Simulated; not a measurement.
# Mo2Te2Co2, PBEsol: a self-consistent calculation at fixed positions

Program: an electronic-structure code (development build), plane waves with its own PAW datasets. The cell is strained, with displaced atoms. It was generated, and needn't be a real material.

## Input

Lengths are in Å, energies in eV and positions fractional. Keys for the starting density, mixing and convergence are left out.

```yaml
crystal:
  lattice:
    - [5.285559, -0.043392, 0.017277]
    - [-0.04181, 5.058768, -0.046548]
    - [0.02914, -0.081479, 8.930884]
  atoms:
    - { symbol: Mo, position: [0.99525, 0.981463, 0.553871] }
    - { symbol: Mo, position: [0.518654, 0.484051, 0.44553] }
    - { symbol: Te, position: [0.957227, 0.014853, 0.021758] }
    - { symbol: Te, position: [0.454344, 0.470307, 0.009979] }
    - { symbol: Co, position: [0.95248, 0.48717, 0.276582] }
    - { symbol: Co, position: [0.429403, 0.014596, 0.736535] }
kpoints:
  mp_grid: { grid: [4, 4, 2], shift: [0.5, 0.0, 0.5] }
magnetization:
  spin_polarized: false
scf:
  occupations: { method: methfessel_paxton, width: 0.0191 }
  lower_state_search: "off"
hamiltonian:
  pseudopotentials: { kind: paw }
  xc: pbesol
basis:
  ecutwfc: 420
```

## Result

- Free energy: -33764.3891 eV per cell, -5627.3982 eV per atom (its zero depends on the PAW datasets)
- Energy extrapolated to zero smearing: -33764.3892 eV per cell
- Valence electrons: 94
- k-points at the start of the run: 16
- Spin: not polarised

Electrons near each atom are the smooth valence density's integral over a sphere (radii in Å: Mo 1.40, Te 1.40, Co 1.39). The spheres may overlap, only waves up to 11 Å⁻¹ are summed, and the values aren't ionic charges.

| Atom | Electrons |
|---|---|
| Mo 1 | 11.89 |
| Mo 2 | 11.92 |
| Te 3 | 13.78 |
| Te 4 | 13.78 |
| Co 5 | 15.86 |
| Co 6 | 15.82 |

Long-wave Fourier components of the smooth valence density, as its integral over the cell times exp(-iG·r), in electrons:

| h k l | d, Å | Re | Im |
|---|---|---|---|
| 0 0 1 | 8.930 | 1.13 | -2.84 |
| 1 0 0 | 5.285 | 0.95 | -0.61 |
| 0 1 0 | 5.058 | 0.13 | -5.99 |
| 1 0 1 | 4.561 | 9.79 | -22.8 |
| 1 0 -1 | 4.536 | -12.4 | 19.1 |
| 0 0 2 | 4.465 | 11.6 | -2.42 |
| 0 1 -1 | 4.436 | 2.11 | -37.8 |
| 0 1 1 | 4.367 | 0.40 | 31.2 |
| 1 -1 0 | 3.684 | 13.7 | -7.88 |
| 1 1 0 | 3.624 | 12.5 | -1.93 |
| 1 -1 1 | 3.427 | 11.3 | 7.73 |
| 1 0 2 | 3.421 | -2.77 | -3.07 |
| 1 0 -2 | 3.400 | 2.14 | 8.37 |
| 1 -1 -1 | 3.385 | 3.08 | 8.68 |

This state isn't known to be the ground state.
